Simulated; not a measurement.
# BaMnO3, PBEsol +U: a self-consistent calculation at fixed positions

Program: an electronic-structure code (development build), plane waves with its own PAW datasets. The cell is a known structure type with other elements put in, at an estimated volume. It was generated, and needn't be a real material.

## Input

Lengths are in Å, energies in eV and positions fractional. Keys for the starting density, mixing and convergence are left out.

```yaml
crystal:
  lattice:
    - [4.01780821, 0.0, 0.0]
    - [0.0, 4.01780821, 0.0]
    - [0.0, 0.0, 4.01780821]
  atoms:
    - { symbol: Ba, position: [0.5, 0.5, 0.5] }
    - { symbol: Mn, position: [0.0, 0.0, 0.0] }
    - { symbol: O, position: [0.0, 0.5, 0.0] }
    - { symbol: O, position: [0.5, 0.0, 0.0] }
    - { symbol: O, position: [0.0, 0.0, 0.5] }
kpoints:
  mp_grid: { grid: [5, 5, 5], shift: [0.0, 0.0, 0.0] }
magnetization:
  spin_polarized: false
scf:
  occupations: { method: gaussian, width: 0.0274 }
  lower_state_search: "off"
hamiltonian:
  pseudopotentials: { kind: paw }
  xc: pbesol
  hubbard:
    projectors: atomic
    sites:
      - { species: Mn, l: d, u_eff: 4.45 }
      - { species: O, l: p, u_eff: 2.82 }
basis:
  ecutwfc: 420
```

## Result

- Free energy: -11408.5793 eV per cell, -2281.7159 eV per atom (its zero depends on the PAW datasets)
- Energy extrapolated to zero smearing: -11408.5761 eV per cell
- Valence electrons: 43
- k-points at the start of the run: 10
- Spin: not polarised

Electrons near each atom are the smooth valence density's integral over a sphere (radii in Å: Ba 1.40, Mn 1.40, O 0.95). The spheres may overlap, only waves up to 11 Å⁻¹ are summed, and the values aren't ionic charges.

| Atom | Electrons |
|---|---|
| Ba 1 | 7.39 |
| Mn 2 | 14.95 |
| O 3 | 5.60 |
| O 4 | 5.60 |
| O 5 | 5.60 |

Eigenvalues of the Hubbard occupation matrices (for one spin):

- Mn 2 3d: 0.41 0.41 0.73 0.73 0.73
- O 3 2p: 0.85 0.90 0.90
- O 4 2p: 0.85 0.90 0.90
- O 5 2p: 0.85 0.90 0.90

Long-wave Fourier components of the smooth valence density, as its integral over the cell times exp(-iG·r), in electrons:

| h k l | d, Å | Re | Im |
|---|---|---|---|
| 0 0 1 | 4.018 | 11.6 | 0.00 |
| 0 1 0 | 4.018 | 11.6 | 0.00 |
| 1 0 0 | 4.018 | 11.6 | 0.00 |
| 0 1 1 | 2.841 | 8.61 | 0.00 |
| 0 1 -1 | 2.841 | 8.61 | 0.00 |
| 1 0 1 | 2.841 | 8.61 | 0.00 |
| 1 0 -1 | 2.841 | 8.61 | 0.00 |
| 1 1 0 | 2.841 | 8.61 | 0.00 |
| 1 -1 0 | 2.841 | 8.61 | 0.00 |
| 1 1 1 | 2.320 | -4.10 | 0.00 |
| 1 1 -1 | 2.320 | -4.10 | 0.00 |
| 1 -1 1 | 2.320 | -4.10 | 0.00 |
| 1 -1 -1 | 2.320 | -4.10 | 0.00 |
| 0 0 2 | 2.009 | 17.3 | 0.00 |

A later search on this cell and these settings reached a state 21 meV per atom lower, so the state above isn't the ground state.
